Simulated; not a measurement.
# Mo4Ga2, r2SCAN: a self-consistent calculation at fixed positions

Program: an electronic-structure code (development build), plane waves with its own PAW datasets. The cell is a known structure type with other elements put in, at an estimated volume. It was generated, and needn't be a real material.

## Input

Lengths are in Å, energies in eV and positions fractional. Keys for the starting density, mixing and convergence are left out.

```yaml
crystal:
  lattice:
    - [5.04003547, 0.0, 0.0]
    - [0.0, 5.04003547, 0.0]
    - [0.0, 0.0, 3.39110593]
  atoms:
    - { symbol: Mo, position: [0.3057, 0.3057, 0.0] }
    - { symbol: Mo, position: [0.1943, 0.8057, 0.5] }
    - { symbol: Mo, position: [0.6943, 0.6943, 0.0] }
    - { symbol: Mo, position: [0.8057, 0.1943, 0.5] }
    - { symbol: Ga, position: [0.0, 0.0, 0.0] }
    - { symbol: Ga, position: [0.5, 0.5, 0.5] }
kpoints:
  mp_grid: { grid: [4, 4, 5], shift: [0.0, 0.0, 0.0] }
magnetization:
  spin_polarized: false
scf:
  occupations: { method: fermi_dirac }
  lower_state_search: "off"
hamiltonian:
  pseudopotentials: { kind: paw }
  xc: r2scan
basis:
  ecutwfc: 500
```

## Result

- Free energy: -27437.2313 eV per cell, -4572.8719 eV per atom (its zero depends on the PAW datasets)
- Energy extrapolated to zero smearing: -27437.1527 eV per cell
- Valence electrons: 82
- k-points at the start of the run: 18
- Spin: not polarised

Electrons near each atom are the smooth valence density's integral over a sphere (radii in Å: Mo 1.40, Ga 1.40). The spheres may overlap, only waves up to 11 Å⁻¹ are summed, and the values aren't ionic charges.

| Atom | Electrons |
|---|---|
| Mo 1 | 13.17 |
| Mo 2 | 13.17 |
| Mo 3 | 13.17 |
| Mo 4 | 13.17 |
| Ga 5 | 14.57 |
| Ga 6 | 14.57 |

Long-wave Fourier components of the smooth valence density, as its integral over the cell times exp(-iG·r), in electrons:

| h k l | d, Å | Re | Im |
|---|---|---|---|
| 1 1 0 | 3.564 | 24.2 | 0.00 |
| 1 -1 0 | 3.564 | 24.2 | 0.00 |
| 0 1 1 | 2.813 | 7.69 | 0.00 |
| 0 1 -1 | 2.813 | 7.69 | 0.00 |
| 1 0 1 | 2.813 | 7.69 | 0.00 |
| 1 0 -1 | 2.813 | 7.69 | 0.00 |
| 0 2 0 | 2.520 | -2.60 | 0.00 |
| 2 0 0 | 2.520 | -2.60 | 0.00 |
| 1 1 1 | 2.457 | -21.3 | 0.00 |
| 1 1 -1 | 2.457 | -21.3 | 0.00 |
| 1 -1 1 | 2.457 | 21.3 | 0.00 |
| 1 -1 -1 | 2.457 | 21.3 | 0.00 |
| 1 2 0 | 2.254 | 12.8 | 0.00 |
| 1 -2 0 | 2.254 | -12.8 | 0.00 |

This state isn't known to be the ground state.
